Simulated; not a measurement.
# CaMgC2O6, r2SCAN: a self-consistent calculation at fixed positions

Program: an electronic-structure code (development build), plane waves with its own PAW datasets. The cell is strained, with displaced atoms. It was generated, and needn't be a real material.

## Input

Lengths are in Å, energies in eV and positions fractional. Keys for the starting density, mixing and convergence are left out.

```yaml
crystal:
  lattice:
    - [4.722326, 0.017825, -0.013384]
    - [-2.345727, 4.091996, 0.016892]
    - [-2.370908, 1.371157, 5.258066]
  atoms:
    - { symbol: Ca, position: [0.001707, 0.01265, 0.997593] }
    - { symbol: Mg, position: [0.503996, 0.499361, 0.51067] }
    - { symbol: C, position: [0.250894, 0.776735, 0.719834] }
    - { symbol: C, position: [0.749781, 0.232145, 0.278574] }
    - { symbol: O, position: [0.493614, 0.723292, 0.731781] }
    - { symbol: O, position: [0.280549, 0.051025, 0.734693] }
    - { symbol: O, position: [0.949717, 0.510928, 0.729733] }
    - { symbol: O, position: [0.494864, 0.264141, 0.280748] }
    - { symbol: O, position: [0.727788, 0.949626, 0.275467] }
    - { symbol: O, position: [0.035354, 0.501223, 0.256526] }
kpoints:
  mp_grid: { grid: [5, 5, 4], shift: [0.5, 0.0, 0.0] }
magnetization:
  spin_polarized: false
scf:
  occupations: { method: fermi_dirac }
  lower_state_search: "off"
hamiltonian:
  pseudopotentials: { kind: paw }
  xc: r2scan
basis:
  ecutwfc: 500
```

## Result

- Free energy: -7670.2194 eV per cell, -767.0219 eV per atom (its zero depends on the PAW datasets)
- Energy extrapolated to zero smearing: -7670.2194 eV per cell
- Valence electrons: 64
- k-points at the start of the run: 51
- Spin: not polarised

Electrons near each atom are the smooth valence density's integral over a sphere (radii in Å: Ca 1.40, Mg 1.40, C 1.06, O 0.95). The spheres may overlap, only waves up to 11 Å⁻¹ are summed, and the values aren't ionic charges.

| Atom | Electrons |
|---|---|
| Ca 1 | 8.59 |
| Mg 2 | 9.87 |
| C 3 | 5.88 |
| C 4 | 5.76 |
| O 5 | 6.07 |
| O 6 | 6.07 |
| O 7 | 5.96 |
| O 8 | 6.02 |
| O 9 | 6.02 |
| O 10 | 5.96 |

Long-wave Fourier components of the smooth valence density, as the integral over the cell of the density times exp(-iG·r), in electrons:

| h k l | d, Å | Re | Im |
|---|---|---|---|
| 0 0 1 | 5.248 | -5.87 | 0.73 |
| 1 0 0 | 3.970 | -3.07 | 0.29 |
| 0 1 0 | 3.963 | -2.24 | -0.27 |
| 1 -1 -1 | 3.956 | -3.42 | 0.28 |
| 0 1 1 | 3.644 | 2.26 | -0.87 |
| 1 0 -1 | 3.644 | 3.31 | 0.23 |
| 1 -1 0 | 3.611 | 2.70 | -0.76 |
| 1 -1 -2 | 2.843 | 21.7 | 0.74 |
| 1 0 1 | 2.838 | 22.9 | -1.39 |
| 0 1 -1 | 2.833 | 21.6 | 0.37 |
| 0 0 2 | 2.624 | -15.4 | -0.36 |
| 0 1 2 | 2.503 | 2.21 | 1.39 |
| 1 0 -2 | 2.502 | 2.24 | 0.38 |
| 1 -1 1 | 2.484 | 1.77 | 1.34 |

This state isn't known to be the ground state.
